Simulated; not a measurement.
# Ag6C2Au8, r2SCAN: a self-consistent calculation at fixed positions

Program: an electronic-structure code (development build), plane waves with its own PAW datasets. The cell is a known structure type with other elements put in, at an estimated volume. It was generated, and needn't be a real material.

## Input

Lengths are in Å, energies in eV and positions fractional. Keys for the starting density, mixing and convergence are left out.

```yaml
crystal:
  lattice:
    - [6.496482, 0.0, 0.0]
    - [0.0, 6.496482, 0.0]
    - [0.0, 0.0, 6.496482]
  atoms:
    - { symbol: Ag, position: [0.25, 0.0, 0.5] }
    - { symbol: Ag, position: [0.5, 0.25, 0.0] }
    - { symbol: Ag, position: [0.75, 0.0, 0.5] }
    - { symbol: Ag, position: [0.5, 0.75, 0.0] }
    - { symbol: Ag, position: [0.0, 0.5, 0.25] }
    - { symbol: Ag, position: [0.0, 0.5, 0.75] }
    - { symbol: C, position: [0.0, 0.0, 0.0] }
    - { symbol: C, position: [0.5, 0.5, 0.5] }
    - { symbol: Au, position: [0.1486, 0.1486, 0.1486] }
    - { symbol: Au, position: [0.6486, 0.3514, 0.3514] }
    - { symbol: Au, position: [0.8514, 0.8514, 0.1486] }
    - { symbol: Au, position: [0.3514, 0.6486, 0.3514] }
    - { symbol: Au, position: [0.1486, 0.8514, 0.8514] }
    - { symbol: Au, position: [0.6486, 0.6486, 0.6486] }
    - { symbol: Au, position: [0.8514, 0.1486, 0.8514] }
    - { symbol: Au, position: [0.3514, 0.3514, 0.6486] }
kpoints:
  mp_grid: { grid: [3, 3, 3], shift: [0.0, 0.0, 0.0] }
magnetization:
  spin_polarized: false
scf:
  occupations: { method: fermi_dirac }
  lower_state_search: "off"
hamiltonian:
  pseudopotentials: { kind: paw }
  xc: r2scan
basis:
  ecutwfc: 500
```

## Result

- Free energy: -151406.4612 eV per cell, -9462.9038 eV per atom (its zero depends on the PAW datasets)
- Energy extrapolated to zero smearing: -151406.3917 eV per cell
- Valence electrons: 274
- k-points at the start of the run: 4
- Spin: not polarised

Electrons near each atom are the smooth valence density's integral over a sphere (radii in Å: Ag 1.40, C 1.06, Au 1.40). The spheres may overlap, only waves up to 11 Å⁻¹ are summed, and the values aren't ionic charges.

| Atom | Electrons |
|---|---|
| Ag 1 | 18.30 |
| Ag 2 | 18.30 |
| Ag 3 | 18.30 |
| Ag 4 | 18.30 |
| Ag 5 | 18.30 |
| Ag 6 | 18.30 |
| C 7 | 6.43 |
| C 8 | 6.43 |
| Au 9 | 18.67 |
| Au 10 | 18.67 |
| Au 11 | 18.67 |
| Au 12 | 18.67 |
| Au 13 | 18.67 |
| Au 14 | 18.67 |
| Au 15 | 18.67 |
| Au 16 | 18.67 |

Long-wave Fourier components of the smooth valence density, as its integral over the cell times exp(-iG·r), in electrons:

| h k l | d, Å | Re | Im |
|---|---|---|---|
| 0 1 1 | 4.594 | 17.7 | 0.00 |
| 0 1 -1 | 4.594 | 17.7 | 0.00 |
| 1 0 1 | 4.594 | 17.7 | 0.00 |
| 1 0 -1 | 4.594 | 17.7 | 0.00 |
| 1 1 0 | 4.594 | 17.7 | 0.00 |
| 1 -1 0 | 4.594 | 17.7 | 0.00 |
| 0 0 2 | 3.248 | 2.78 | 0.00 |
| 0 2 0 | 3.248 | 2.78 | 0.00 |
| 2 0 0 | 3.248 | 2.78 | 0.00 |
| 0 1 2 | 2.905 | 49.3 | 0.00 |
| 0 1 -2 | 2.905 | 49.3 | 0.00 |
| 0 2 1 | 2.905 | -49.3 | 0.00 |
| 0 2 -1 | 2.905 | -49.3 | 0.00 |
| 1 0 2 | 2.905 | -49.3 | 0.00 |

This state isn't known to be the ground state.
